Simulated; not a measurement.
# N3O6CdCs, PBE: a self-consistent calculation at fixed positions

Program: an electronic-structure code (development build), plane waves with its own PAW datasets. The cell is strained, with displaced atoms. It was generated, and needn't be a real material.

## Input

Lengths are in Å, energies in eV and positions fractional. Keys for the starting density, mixing and convergence are left out.

```yaml
crystal:
  lattice:
    - [3.927143, 2.212238, 3.115907]
    - [-3.676126, 2.154486, 2.847873]
    - [0.075493, -4.370239, 2.984382]
  atoms:
    - { symbol: "N", position: [0.046431, 0.086196, 0.486396] }
    - { symbol: "N", position: [0.498193, 0.038949, 0.088526] }
    - { symbol: "N", position: [0.092429, 0.48858, 0.039031] }
    - { symbol: O, position: [0.86828, 0.994454, 0.599042] }
    - { symbol: O, position: [0.617977, 0.867975, 0.013809] }
    - { symbol: O, position: [0.001653, 0.615302, 0.877025] }
    - { symbol: Cd, position: [0.017414, 0.013797, 0.02007] }
    - { symbol: O, position: [0.253033, 0.07836, 0.57578] }
    - { symbol: O, position: [0.564736, 0.251483, 0.08312] }
    - { symbol: O, position: [0.075837, 0.574048, 0.24301] }
    - { symbol: Cs, position: [0.561649, 0.558787, 0.555057] }
kpoints:
  mp_grid: { grid: [4, 4, 4], shift: [0.0, 0.0, 0.0] }
magnetization:
  spin_polarized: false
scf:
  occupations: { method: fermi_dirac }
  lower_state_search: "off"
hamiltonian:
  pseudopotentials: { kind: paw }
  xc: pbe
basis:
  ecutwfc: 420
```

## Result

- Free energy: -18471.3426 eV per cell, -1679.2130 eV per atom (its zero depends on the PAW datasets)
- Energy extrapolated to zero smearing: -18471.3425 eV per cell
- Valence electrons: 80
- k-points at the start of the run: 36
- Spin: not polarised

Electrons near each atom are the smooth valence density's integral over a sphere (radii in Å: N 1.02, O 0.95, Cd 1.40, Cs 1.40). The spheres may overlap, only waves up to 11 Å⁻¹ are summed, and the values aren't ionic charges.

| Atom | Electrons |
|---|---|
| N 1 | 6.18 |
| N 2 | 6.87 |
| N 3 | 6.62 |
| O 4 | 6.01 |
| O 5 | 6.21 |
| O 6 | 6.11 |
| Cd 7 | 18.72 |
| O 8 | 6.00 |
| O 9 | 6.24 |
| O 10 | 6.20 |
| Cs 11 | 6.74 |

Long-wave Fourier components of the smooth valence density, as its integral over the cell times exp(-iG·r), in electrons:

| h k l | d, Å | Re | Im |
|---|---|---|---|
| 1 0 0 | 5.477 | 19.7 | -1.38 |
| 0 0 1 | 5.287 | 19.8 | -2.93 |
| 0 1 0 | 5.118 | 19.8 | -0.64 |
| 1 0 -1 | 3.811 | 11.2 | 0.97 |
| 1 0 1 | 3.797 | 6.52 | 3.23 |
| 1 -1 0 | 3.794 | 12.1 | -1.89 |
| 0 1 -1 | 3.761 | 10.7 | -0.02 |
| 1 1 0 | 3.688 | 4.97 | 4.64 |
| 0 1 1 | 3.599 | 4.90 | 3.57 |
| 1 -1 1 | 3.127 | -5.32 | 6.83 |
| 1 1 -1 | 3.075 | -6.02 | 8.14 |
| 1 -1 -1 | 3.039 | -6.02 | -6.93 |
| 1 1 1 | 2.977 | 2.16 | 11.0 |
| 2 0 0 | 2.739 | 25.6 | -14.7 |

This state isn't known to be the ground state.
